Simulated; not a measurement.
# Pd3Ta, RPBE with spin-orbit coupling: a self-consistent calculation at fixed positions

Program: an electronic-structure code (development build), plane waves with its own PAW datasets. The cell is strained, with displaced atoms. It was generated, and needn't be a real material.

## Input

Lengths are in Å, energies in eV and positions fractional. Keys for the starting density, mixing and convergence are left out.

```yaml
crystal:
  lattice:
    - [0.034191, 3.937881, 0.054253]
    - [3.791195, 0.034191, 0.003965]
    - [1.908616, 1.930259, -3.985554]
  atoms:
    - { symbol: Pd, position: [0.754352, 0.258559, 0.487101] }
    - { symbol: Pd, position: [0.239848, 0.751681, 0.504009] }
    - { symbol: Ta, position: [0.005867, 0.0118, 0.990596] }
    - { symbol: Pd, position: [0.48716, 0.490113, 0.005789] }
kpoints:
  mp_grid: { grid: [5, 5, 5], shift: [0.0, 0.0, 0.5] }
magnetization:
  noncollinear: true
  spin_orbit: true
scf:
  occupations: { method: fermi_dirac, width: 0.1045 }
hamiltonian:
  pseudopotentials: { kind: paw_fr }
  xc: rpbe
basis:
  ecutwfc: 420
```

## Result

- Free energy: -30916.9370 eV per cell, -7729.2343 eV per atom (its zero depends on the PAW datasets)
- Energy extrapolated to zero smearing: -30916.9167 eV per cell
- Valence electrons: 67
- k-points at the start of the run: 63
- Spin: spinor wavefunctions, with every site's spin moment under 0.01 μB

Electrons near each atom are the smooth valence density's integral over a sphere (radii in Å: Pd 1.40, Ta 1.40). The spheres may overlap, only waves up to 11 Å⁻¹ are summed, and the values aren't ionic charges.

| Atom | Electrons |
|---|---|
| Pd 1 | 17.55 |
| Pd 2 | 17.56 |
| Ta 3 | 11.15 |
| Pd 4 | 17.58 |

Long-wave Fourier components of the smooth valence density, as the integral over the cell of the density times exp(-iG·r), in electrons:

| h k l | d, Å | Re | Im |
|---|---|---|---|
| 0 0 1 | 4.013 | -5.40 | -0.78 |
| 1 0 0 | 3.574 | -4.11 | -1.33 |
| 1 0 1 | 3.496 | -5.13 | -0.41 |
| 0 1 0 | 3.430 | -5.88 | -1.34 |
| 0 1 1 | 3.425 | -6.13 | -0.45 |
| 1 1 1 | 2.755 | -5.05 | 0.54 |
| 1 -1 0 | 2.707 | -4.92 | -0.66 |
| 1 1 0 | 2.293 | 30.9 | 0.53 |
| 1 -1 -1 | 2.263 | 30.4 | 0.78 |
| 1 1 2 | 2.250 | 30.2 | 1.36 |
| 1 0 -1 | 2.242 | -6.09 | -1.41 |
| 1 -1 1 | 2.226 | 29.7 | 1.59 |
| 0 1 -1 | 2.188 | -3.06 | -1.45 |
| 1 0 2 | 2.185 | -5.37 | 0.17 |

This state isn't known to be the ground state.
